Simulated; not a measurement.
# PaO2, Hartree-Fock: a self-consistent calculation at fixed positions

Program: an electronic-structure code (development build), plane waves with its own PAW datasets. The cell matches entry 1539308 of the Crystallography Open Database, at 1.041 times its volume per atom.

## Input

Lengths are in Å, energies in eV and positions fractional. Keys for the starting density, mixing and convergence are left out.

```yaml
crystal:
  lattice:
    - [0.0, 2.796131, 2.796131]
    - [2.796131, 0.0, 2.796131]
    - [2.796131, 2.796131, 0.0]
  atoms:
    - { symbol: Pa, position: [0.0, 0.0, 0.0] }
    - { symbol: O, position: [0.25, 0.25, 0.25] }
    - { symbol: O, position: [0.75, 0.75, 0.75] }
kpoints:
  mp_grid: { grid: [3, 3, 3], shift: [0, 0, 0] }
magnetization:
  spin_polarized: false
scf:
  occupations: { method: fermi_dirac }
hamiltonian:
  pseudopotentials: { kind: paw }
  xc: hf
basis:
  ecutwfc: 420
```

## Result

The hybrid ran on the mesh above. Its free energy and density were then corrected to a 6×6×6 mesh, by adding the change that a PBE run showed between the two meshes.

- Free energy: -14607.6018 eV per cell, -4869.2006 eV per atom (its zero depends on the PAW datasets)
- Valence electrons: 25
- k-points at the start of the run: 4
- Spin: not polarised

Electrons near each atom are the smooth valence density's integral over a sphere (radii in Å: Pa 1.40, O 0.95). The spheres may overlap, only waves up to 11 Å⁻¹ are summed, and the values aren't ionic charges.

| Atom | Electrons |
|---|---|
| Pa 1 | 9.16 |
| O 2 | 5.88 |
| O 3 | 5.88 |

Long-wave Fourier components of the smooth valence density, as its integral over the cell times exp(-iG·r), in electrons:

| h k l | d, Å | Re | Im |
|---|---|---|---|
| 0 0 1 | 3.229 | 4.94 | 0.00 |
| 0 1 0 | 3.229 | 4.94 | 0.00 |
| 1 0 0 | 3.229 | 4.94 | 0.00 |
| 1 1 1 | 3.229 | 4.94 | 0.00 |
| 0 1 1 | 2.796 | -4.92 | 0.00 |
| 1 0 1 | 2.796 | -4.92 | 0.00 |
| 1 1 0 | 2.796 | -4.92 | 0.00 |
| 0 1 -1 | 1.977 | 7.55 | 0.00 |
| 1 0 -1 | 1.977 | 7.55 | 0.00 |
| 1 1 2 | 1.977 | 7.55 | 0.00 |
| 1 2 1 | 1.977 | 7.55 | 0.00 |
| 1 -1 0 | 1.977 | 7.55 | 0.00 |
| 2 1 1 | 1.977 | 7.55 | 0.00 |
| 0 1 2 | 1.686 | 0.61 | 0.00 |

A later search on this cell and these settings reached a lower state, so the state above isn't the ground state.
